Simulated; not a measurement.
# ReSb, r2SCAN: a self-consistent calculation at fixed positions

Program: an electronic-structure code (development build), plane waves with its own PAW datasets. The cell is a known structure type with other elements put in, at an estimated volume. It was generated, and needn't be a real material.

## Input

Lengths are in Å, energies in eV and positions fractional. Keys for the starting density, mixing and convergence are left out.

```yaml
crystal:
  lattice:
    - [0.0, 2.902899, 2.902899]
    - [2.902899, 0.0, 2.902899]
    - [2.902899, 2.902899, 0.0]
  atoms:
    - { symbol: Re, position: [0.0, 0.0, 0.0] }
    - { symbol: Sb, position: [0.25, 0.25, 0.25] }
kpoints:
  mp_grid: { grid: [5, 5, 5], shift: [0.0, 0.0, 0.0] }
magnetization:
  spin_polarized: false
scf:
  occupations: { method: fermi_dirac, width: 0.023 }
  lower_state_search: "off"
hamiltonian:
  pseudopotentials: { kind: paw }
  xc: r2scan
basis:
  ecutwfc: 500
```

## Result

- Free energy: -17376.8628 eV per cell, -8688.4314 eV per atom (its zero depends on the PAW datasets)
- Energy extrapolated to zero smearing: -17376.8625 eV per cell
- Valence electrons: 30
- k-points at the start of the run: 10
- Spin: not polarised

Electrons near each atom are the smooth valence density's integral over a sphere (radii in Å: Re 1.40, Sb 1.40). The spheres may overlap, only waves up to 11 Å⁻¹ are summed, and the values aren't ionic charges.

| Atom | Electrons |
|---|---|
| Re 1 | 13.86 |
| Sb 2 | 13.63 |

Long-wave Fourier components of the smooth valence density, as its integral over the cell times exp(-iG·r), in electrons:

| h k l | d, Å | Re | Im |
|---|---|---|---|
| 0 0 1 | 3.352 | 9.20 | -9.69 |
| 0 1 0 | 3.352 | 9.20 | -9.69 |
| 1 0 0 | 3.352 | 9.20 | -9.69 |
| 1 1 1 | 3.352 | 9.20 | 9.69 |
| 0 1 1 | 2.903 | -0.63 | 0.00 |
| 1 0 1 | 2.903 | -0.63 | 0.00 |
| 1 1 0 | 2.903 | -0.63 | 0.00 |
| 0 1 -1 | 2.053 | 10.9 | 0.00 |
| 1 0 -1 | 2.053 | 10.9 | 0.00 |
| 1 1 2 | 2.053 | 10.9 | 0.00 |
| 1 2 1 | 2.053 | 10.9 | 0.00 |
| 1 -1 0 | 2.053 | 10.9 | 0.00 |
| 2 1 1 | 2.053 | 10.9 | 0.00 |
| 1 1 -1 | 1.750 | 3.45 | -4.84 |

This state isn't known to be the ground state.
